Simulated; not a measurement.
# PbZn, a composed functional: a self-consistent calculation at fixed positions

Program: an electronic-structure code (development build), plane waves with its own PAW datasets. The cell is a known structure type with other elements put in, at an estimated volume. It was generated, and needn't be a real material.

## Input

Lengths are in Å, energies in eV and positions fractional. Keys for the starting density, mixing and convergence are left out.

```yaml
crystal:
  lattice:
    - [0.0, 2.872282, 2.872282]
    - [2.872282, 0.0, 2.872282]
    - [2.872282, 2.872282, 0.0]
  atoms:
    - { symbol: Pb, position: [0.0, 0.0, 0.0] }
    - { symbol: Zn, position: [0.5, 0.5, 0.5] }
kpoints:
  mp_grid: { grid: [3, 3, 3], shift: [0, 0, 0] }
magnetization:
  spin_polarized: false
scf:
  occupations: { method: fermi_dirac }
hamiltonian:
  pseudopotentials: { kind: paw }
  xc:
    exchange: hjs_pbesol
    correlation: pbesol
    exx: { coeff: 0.229, omega: 0.196 }
basis:
  ecutwfc: 420
```

## Result

The hybrid ran on the mesh above. Its free energy and density were then corrected to a 5×5×5 mesh, by adding the change that a PBEsol run showed between the two meshes.

- Free energy: -15084.1932 eV per cell, -7542.0966 eV per atom (its zero depends on the PAW datasets)
- Valence electrons: 26
- k-points at the start of the run: 4
- Spin: not polarised

Electrons near each atom are the smooth valence density's integral over a sphere (radii in Å: Pb 1.40, Zn 1.40). The spheres may overlap, only waves up to 11 Å⁻¹ are summed, and the values aren't ionic charges.

| Atom | Electrons |
|---|---|
| Pb 1 | 11.99 |
| Zn 2 | 11.17 |

Long-wave Fourier components of the smooth valence density, as its integral over the cell times exp(-iG·r), in electrons:

| h k l | d, Å | Re | Im |
|---|---|---|---|
| 0 0 1 | 3.317 | -0.65 | 0.00 |
| 0 1 0 | 3.317 | -0.65 | 0.00 |
| 1 0 0 | 3.317 | -0.65 | 0.00 |
| 1 1 1 | 3.317 | -0.65 | 0.00 |
| 0 1 1 | 2.872 | 15.3 | 0.00 |
| 1 0 1 | 2.872 | 15.3 | 0.00 |
| 1 1 0 | 2.872 | 15.3 | 0.00 |
| 0 1 -1 | 2.031 | 10.9 | 0.00 |
| 1 0 -1 | 2.031 | 10.9 | 0.00 |
| 1 1 2 | 2.031 | 10.9 | 0.00 |
| 1 2 1 | 2.031 | 10.9 | 0.00 |
| 1 -1 0 | 2.031 | 10.9 | 0.00 |
| 2 1 1 | 2.031 | 10.9 | 0.00 |
| 0 2 1 | 1.732 | -2.43 | 0.00 |

This state isn't known to be the ground state.
